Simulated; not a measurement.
# CuCrS2, a composed functional: a self-consistent calculation at fixed positions

Program: an electronic-structure code (development build), plane waves with its own PAW datasets. The cell is strained, with displaced atoms. It was generated, and needn't be a real material.

## Input

Lengths are in Å, energies in eV and positions fractional. Keys for the starting density, mixing and convergence are left out.

```yaml
crystal:
  lattice:
    - [1.754397, 3.032643, 0.001621]
    - [-1.743365, 3.026274, -0.00399]
    - [0.00635, -2.022083, 6.266883]
  atoms:
    - { symbol: Cu, position: [0.173443, 0.095586, 0.435095], spin: 1.0 }
    - { symbol: Cr, position: [0.962488, 0.015578, 0.00458], spin: 3.0 }
    - { symbol: S, position: [0.305137, 0.371383, 0.820715], spin: 0.0 }
    - { symbol: S, position: [0.737961, 0.788302, 0.176261], spin: 0.0 }
kpoints:
  mp_grid: { grid: [4, 4, 2], shift: [0, 0, 0] }
magnetization:
  spin_polarized: true
scf:
  occupations: { method: cold, width: 0.0164 }
hamiltonian:
  pseudopotentials: { kind: paw }
  xc: { exchange: pbesol, correlation: pbesol, exx: { coeff: 0.281 } }
basis:
  ecutwfc: 420
```

## Result

The hybrid ran on the mesh above. Its free energy and density were then corrected to a 6×6×3 mesh, by adding the change that a PBEsol run showed between the two meshes.

- Free energy: -11740.6785 eV per cell, -2935.1696 eV per atom (its zero depends on the PAW datasets)
- Valence electrons: 45
- k-points at the start of the run: 20
- Spin: collinear
- Total spin moment of the cell: about 3.1 μB

Electrons near each atom are the smooth valence density's integral over a sphere (radii in Å: Cu 1.40, Cr 1.40, S 1.32). The spheres may overlap, only waves up to 11 Å⁻¹ are summed, and the values aren't ionic charges. The spin moments are the program's own, from other spheres that don't overlap.

| Atom | Electrons | Spin moment, μB |
|---|---|---|
| Cu 1 | 18.30 | 0.02 |
| Cr 2 | 14.14 | 2.40 |
| S 3 | 5.63 | -0.03 |
| S 4 | 5.75 | -0.02 |

Long-wave Fourier components of the smooth valence density, as the integral over the cell of the density times exp(-iG·r), in electrons:

| h k l | d, Å | Re | Im |
|---|---|---|---|
| 0 0 1 | 6.266 | 0.64 | -7.29 |
| 0 0 2 | 3.133 | 16.3 | 10.2 |
| 1 0 0 | 2.996 | 14.8 | -10.6 |
| 1 1 -1 | 2.991 | 16.6 | 14.1 |
| 0 1 0 | 2.985 | 20.2 | -8.52 |
| 1 0 -1 | 2.885 | 3.00 | 17.5 |
| 1 1 0 | 2.883 | 3.81 | -10.3 |
| 0 1 -1 | 2.882 | -2.78 | 13.9 |
| 1 0 1 | 2.552 | 0.58 | 9.83 |
| 1 1 -2 | 2.547 | -0.04 | -8.39 |
| 0 1 1 | 2.540 | -2.54 | 0.18 |
| 0 1 -2 | 2.360 | 8.16 | -12.1 |
| 1 0 -2 | 2.358 | 1.22 | -9.56 |
| 1 1 1 | 2.358 | 2.08 | 14.8 |

This state isn't known to be the ground state. The atoms' spin moments are those before the correction to the finer mesh. A hybrid can settle in a wrong state on a partly filled d or f shell, so these values are doubtful.
